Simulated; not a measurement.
# W2F6, BLYP: a self-consistent calculation at fixed positions

Program: an electronic-structure code (development build), plane waves with its own PAW datasets. The cell is a known structure type with other elements put in, at an estimated volume. It was generated, and needn't be a real material.

## Input

Lengths are in Å, energies in eV and positions fractional. Keys for the starting density, mixing and convergence are left out.

```yaml
crystal:
  lattice:
    - [5.801408, 0.0, 0.0]
    - [0.0, 5.801408, 0.0]
    - [0.0, 0.0, 4.304535]
  atoms:
    - { symbol: W, position: [0.25, 0.25, 0.9336] }
    - { symbol: W, position: [0.75, 0.75, 0.0664] }
    - { symbol: F, position: [0.0, 0.0, 0.0] }
    - { symbol: F, position: [0.5, 0.0, 0.0] }
    - { symbol: F, position: [0.5, 0.5, 0.0] }
    - { symbol: F, position: [0.0, 0.5, 0.0] }
    - { symbol: F, position: [0.25, 0.25, 0.494] }
    - { symbol: F, position: [0.75, 0.75, 0.506] }
kpoints:
  mp_grid: { grid: [3, 3, 4], shift: [0.5, 0.5, 0.0] }
magnetization:
  spin_polarized: false
scf:
  occupations: { method: fermi_dirac }
  lower_state_search: "off"
hamiltonian:
  pseudopotentials: { kind: paw }
  xc: blyp
basis:
  ecutwfc: 420
```

## Result

- Free energy: -25680.5121 eV per cell, -3210.0640 eV per atom (its zero depends on the PAW datasets)
- Energy extrapolated to zero smearing: -25680.3511 eV per cell
- Valence electrons: 70
- k-points at the start of the run: 9
- Spin: not polarised

Electrons near each atom are the smooth valence density's integral over a sphere (radii in Å: W 1.40, F 0.96). The spheres may overlap, only waves up to 11 Å⁻¹ are summed, and the values aren't ionic charges.

| Atom | Electrons |
|---|---|
| W 1 | 12.53 |
| W 2 | 12.53 |
| F 3 | 6.73 |
| F 4 | 6.73 |
| F 5 | 6.73 |
| F 6 | 6.73 |
| F 7 | 6.75 |
| F 8 | 6.75 |

Long-wave Fourier components of the smooth valence density, as its integral over the cell times exp(-iG·r), in electrons:

| h k l | d, Å | Re | Im |
|---|---|---|---|
| 0 0 1 | 4.304 | 30.3 | 0.00 |
| 1 1 0 | 4.102 | -31.1 | 0.00 |
| 1 -1 0 | 4.102 | 31.1 | 0.00 |
| 0 1 1 | 3.457 | 6.33 | 0.00 |
| 0 1 -1 | 3.457 | -6.33 | 0.00 |
| 1 0 1 | 3.457 | 6.33 | 0.00 |
| 1 0 -1 | 3.457 | -6.33 | 0.00 |
| 1 1 1 | 2.970 | -2.30 | 0.00 |
| 1 1 -1 | 2.970 | -2.30 | 0.00 |
| 1 -1 1 | 2.970 | 2.30 | 0.00 |
| 1 -1 -1 | 2.970 | 2.30 | 0.00 |
| 0 2 0 | 2.901 | -3.30 | 0.00 |
| 2 0 0 | 2.901 | -3.30 | 0.00 |
| 0 2 1 | 2.405 | 18.1 | 0.00 |

This state isn't known to be the ground state.
